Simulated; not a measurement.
# ClLuO4Bi2Au, a composed functional: a self-consistent calculation at fixed positions

Program: an electronic-structure code (development build), plane waves with its own PAW datasets. The cell is a crystal's, with a point defect. It was generated, and needn't be a real material.

## Input

Lengths are in Å, energies in eV and positions fractional. Keys for the starting density, mixing and convergence are left out.

```yaml
crystal:
  lattice:
    - [3.85254, 0.07234, 0.059319]
    - [0.07234, 3.927837, -0.071523]
    - [0.137405, -0.165676, 9.017688]
  atoms:
    - { symbol: Cl, position: [0.003036, 0.999489, 0.50221] }
    - { symbol: Lu, position: [0.992502, 0.995821, 0.005184] }
    - { symbol: O, position: [0.500794, 0.987757, 0.84255] }
    - { symbol: O, position: [0.004148, 0.501661, 0.847104] }
    - { symbol: O, position: [0.48726, 0.008844, 0.154204] }
    - { symbol: O, position: [0.984515, 0.495321, 0.156733] }
    - { symbol: Bi, position: [0.496904, 0.493358, 0.719301] }
    - { symbol: Bi, position: [0.499684, 0.495517, 0.284852] }
    - { symbol: Au, position: [0.506504, 0.010581, 0.501578] }
kpoints:
  mp_grid: { grid: [3, 3, 1], shift: [0, 0, 0] }
magnetization:
  spin_polarized: false
scf:
  occupations: { method: fermi_dirac, width: 0.046 }
hamiltonian:
  pseudopotentials: { kind: paw }
  xc:
    exchange: hjs_pbesol
    correlation: pbesol
    exx: { coeff: 0.17, omega: 0.2 }
basis:
  ecutwfc: 420
```

## Result

The hybrid ran on the mesh above. Its free energy and density were then corrected to a 5×5×2 mesh, by adding the change that a PBEsol run showed between the two meshes.

- Free energy: -55519.7803 eV per cell, -6168.8645 eV per atom (its zero depends on the PAW datasets)
- Valence electrons: 105
- k-points at the start of the run: 5
- Spin: not polarised

Electrons near each atom are the smooth valence density's integral over a sphere (radii in Å: Cl 1.28, Lu 1.40, O 0.95, Bi 1.40, Au 1.40). The spheres may overlap, only waves up to 11 Å⁻¹ are summed, and the values aren't ionic charges.

| Atom | Electrons |
|---|---|
| Cl 1 | 7.67 |
| Lu 2 | 22.81 |
| O 3 | 5.67 |
| O 4 | 5.67 |
| O 5 | 5.68 |
| O 6 | 5.68 |
| Bi 7 | 12.88 |
| Bi 8 | 12.87 |
| Au 9 | 19.26 |

Long-wave Fourier components of the smooth valence density, as its integral over the cell times exp(-iG·r), in electrons:

| h k l | d, Å | Re | Im |
|---|---|---|---|
| 0 0 1 | 9.010 | 6.86 | -0.44 |
| 0 0 2 | 4.505 | 12.9 | -1.24 |
| 0 1 0 | 3.924 | 18.6 | -1.08 |
| 1 0 0 | 3.849 | -9.56 | 1.16 |
| 0 1 -1 | 3.648 | 5.56 | 1.87 |
| 1 0 1 | 3.581 | 32.1 | -0.39 |
| 0 1 1 | 3.549 | 4.51 | 1.15 |
| 1 0 -1 | 3.500 | 31.1 | 1.27 |
| 0 1 -2 | 3.015 | 47.5 | 2.14 |
| 0 0 3 | 3.003 | -6.61 | -1.51 |
| 1 0 2 | 2.973 | 23.4 | 0.17 |
| 0 1 2 | 2.905 | 44.4 | -1.77 |
| 1 0 -2 | 2.882 | 22.4 | 2.50 |
| 1 1 0 | 2.801 | 5.99 | 2.21 |

This state isn't known to be the ground state.
